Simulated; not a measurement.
# Cl6Y4F2, r2SCAN: a self-consistent calculation at fixed positions

Program: an electronic-structure code (development build), plane waves with its own PAW datasets. The cell is a known structure type with other elements put in, at an estimated volume. It was generated, and needn't be a real material.

## Input

Lengths are in Å, energies in eV and positions fractional. Keys for the starting density, mixing and convergence are left out.

```yaml
crystal:
  lattice:
    - [0.0, 3.922743, 0.0]
    - [7.755904, -1.961371, 0.0]
    - [-2.841843, 1.961371, -9.095958]
  atoms:
    - { symbol: Cl, position: [0.7705, 0.657, 0.116] }
    - { symbol: Cl, position: [0.2295, 0.343, 0.884] }
    - { symbol: Cl, position: [0.9491, 0.6334, 0.7352] }
    - { symbol: Cl, position: [0.0509, 0.3666, 0.2648] }
    - { symbol: Cl, position: [0.6613, 0.8094, 0.4868] }
    - { symbol: Cl, position: [0.3387, 0.1906, 0.5132] }
    - { symbol: "Y", position: [0.13593, 0.97989, 0.70803] }
    - { symbol: "Y", position: [0.86407, 0.02011, 0.29197] }
    - { symbol: F, position: [0.579, 0.9941, 0.8361] }
    - { symbol: F, position: [0.421, 0.0059, 0.1639] }
    - { symbol: "Y", position: [0.41182, 0.77386, 0.95022] }
    - { symbol: "Y", position: [0.58818, 0.22614, 0.04978] }
kpoints:
  mp_grid: { grid: [5, 3, 2], shift: [0.0, 0.5, 0.5] }
magnetization:
  spin_polarized: false
scf:
  occupations: { method: fermi_dirac, width: 0.0932 }
  lower_state_search: "off"
hamiltonian:
  pseudopotentials: { kind: paw }
  xc: r2scan
basis:
  ecutwfc: 500
```

## Result

- Free energy: -23584.3914 eV per cell, -1965.3659 eV per atom (its zero depends on the PAW datasets)
- Energy extrapolated to zero smearing: -23584.2726 eV per cell
- Valence electrons: 100
- k-points at the start of the run: 15
- Spin: not polarised

Electrons near each atom are the smooth valence density's integral over a sphere (radii in Å: Cl 1.28, Y 1.40, F 0.96). The spheres may overlap, only waves up to 11 Å⁻¹ are summed, and the values aren't ionic charges.

| Atom | Electrons |
|---|---|
| Cl 1 | 6.28 |
| Cl 2 | 6.28 |
| Cl 3 | 6.26 |
| Cl 4 | 6.26 |
| Cl 5 | 6.25 |
| Cl 6 | 6.25 |
| Y 7 | 8.83 |
| Y 8 | 8.83 |
| F 9 | 6.82 |
| F 10 | 6.82 |
| Y 11 | 8.87 |
| Y 12 | 8.87 |

Long-wave Fourier components of the smooth valence density, as its integral over the cell times exp(-iG·r), in electrons:

| h k l | d, Å | Re | Im |
|---|---|---|---|
| 0 0 1 | 9.096 | 16.1 | 0.00 |
| 0 1 0 | 7.403 | 24.0 | 0.00 |
| 0 1 -1 | 6.824 | 5.66 | 0.00 |
| 0 1 1 | 5.051 | -11.2 | 0.00 |
| 0 0 2 | 4.548 | -5.10 | 0.00 |
| 0 1 -2 | 4.523 | -6.91 | 0.00 |
| 0 2 -1 | 3.853 | -3.80 | 0.00 |
| 1 0 0 | 3.770 | -7.73 | 0.00 |
| 1 -1 1 | 3.770 | -7.73 | 0.00 |
| 0 2 0 | 3.701 | 1.07 | 0.00 |
| 1 0 1 | 3.657 | -2.61 | 0.00 |
| 1 -1 0 | 3.657 | -2.61 | 0.00 |
| 0 1 2 | 3.444 | -5.98 | 0.00 |
| 0 2 -2 | 3.412 | -18.6 | 0.00 |

This state isn't known to be the ground state.
